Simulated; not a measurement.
# Yb4As4Te4, PBE: a self-consistent calculation at fixed positions

Program: an electronic-structure code (development build), plane waves with its own PAW datasets. The cell is a known structure type with other elements put in, then strained and with its atoms displaced. It was generated, and needn't be a real material.

## Input

Lengths are in Å, energies in eV and positions fractional. Keys for the starting density, mixing and convergence are left out.

```yaml
crystal:
  lattice:
    - [7.415666, 0.057467, 0.174867]
    - [0.030924, 4.17672, -0.076983]
    - [0.229043, -0.18738, 9.595551]
  atoms:
    - { symbol: Yb, position: [0.232835, 0.26473, 0.341129] }
    - { symbol: Yb, position: [0.260006, 0.765566, 0.85063] }
    - { symbol: Yb, position: [0.738198, 0.244174, 0.166337] }
    - { symbol: Yb, position: [0.754875, 0.730223, 0.671007] }
    - { symbol: As, position: [0.112564, 0.270174, 0.036052] }
    - { symbol: As, position: [0.413543, 0.745098, 0.527039] }
    - { symbol: As, position: [0.605103, 0.275156, 0.4613] }
    - { symbol: As, position: [0.94025, 0.748819, 0.946337] }
    - { symbol: Te, position: [0.073037, 0.262677, 0.667129] }
    - { symbol: Te, position: [0.418404, 0.73059, 0.137416] }
    - { symbol: Te, position: [0.580467, 0.238578, 0.874508] }
    - { symbol: Te, position: [0.907493, 0.749087, 0.345855] }
kpoints:
  mp_grid: { grid: [3, 4, 2], shift: [0.5, 0.5, 0.5] }
magnetization:
  spin_polarized: false
scf:
  occupations: { method: fermi_dirac }
  lower_state_search: "off"
hamiltonian:
  pseudopotentials: { kind: paw }
  xc: pbe
basis:
  ecutwfc: 420
```

## Result

- Free energy: -102534.5810 eV per cell, -8544.5484 eV per atom (its zero depends on the PAW datasets)
- Energy extrapolated to zero smearing: -102534.2832 eV per cell
- Valence electrons: 220
- k-points at the start of the run: 12
- Spin: not polarised

Electrons near each atom are the smooth valence density's integral over a sphere (radii in Å: Yb 1.40, As 1.40, Te 1.40). The spheres may overlap, only waves up to 11 Å⁻¹ are summed, and the values aren't ionic charges.

| Atom | Electrons |
|---|---|
| Yb 1 | 22.01 |
| Yb 2 | 22.20 |
| Yb 3 | 22.05 |
| Yb 4 | 22.03 |
| As 5 | 14.04 |
| As 6 | 14.02 |
| As 7 | 14.04 |
| As 8 | 14.11 |
| Te 9 | 14.16 |
| Te 10 | 14.19 |
| Te 11 | 14.19 |
| Te 12 | 14.20 |

Long-wave Fourier components of the smooth valence density, as its integral over the cell times exp(-iG·r), in electrons:

| h k l | d, Å | Re | Im |
|---|---|---|---|
| 0 0 1 | 9.582 | 5.55 | -0.04 |
| 1 0 0 | 7.409 | 0.45 | -1.06 |
| 1 0 1 | 6.002 | 11.3 | -3.34 |
| 1 0 -1 | 5.730 | 10.8 | -9.55 |
| 0 0 2 | 4.791 | -4.38 | 8.30 |
| 0 1 0 | 4.174 | -7.05 | 0.12 |
| 1 0 2 | 4.114 | 26.1 | -4.70 |
| 1 0 -2 | 3.938 | -42.3 | -11.1 |
| 0 1 -1 | 3.882 | 42.6 | -1.04 |
| 0 1 1 | 3.774 | -33.8 | 2.71 |
| 2 0 0 | 3.704 | -31.5 | -6.20 |
| 1 1 0 | 3.663 | 1.02 | -0.89 |
| 1 -1 0 | 3.611 | -1.50 | 0.21 |
| 2 0 1 | 3.512 | 13.5 | 1.36 |

This state isn't known to be the ground state.
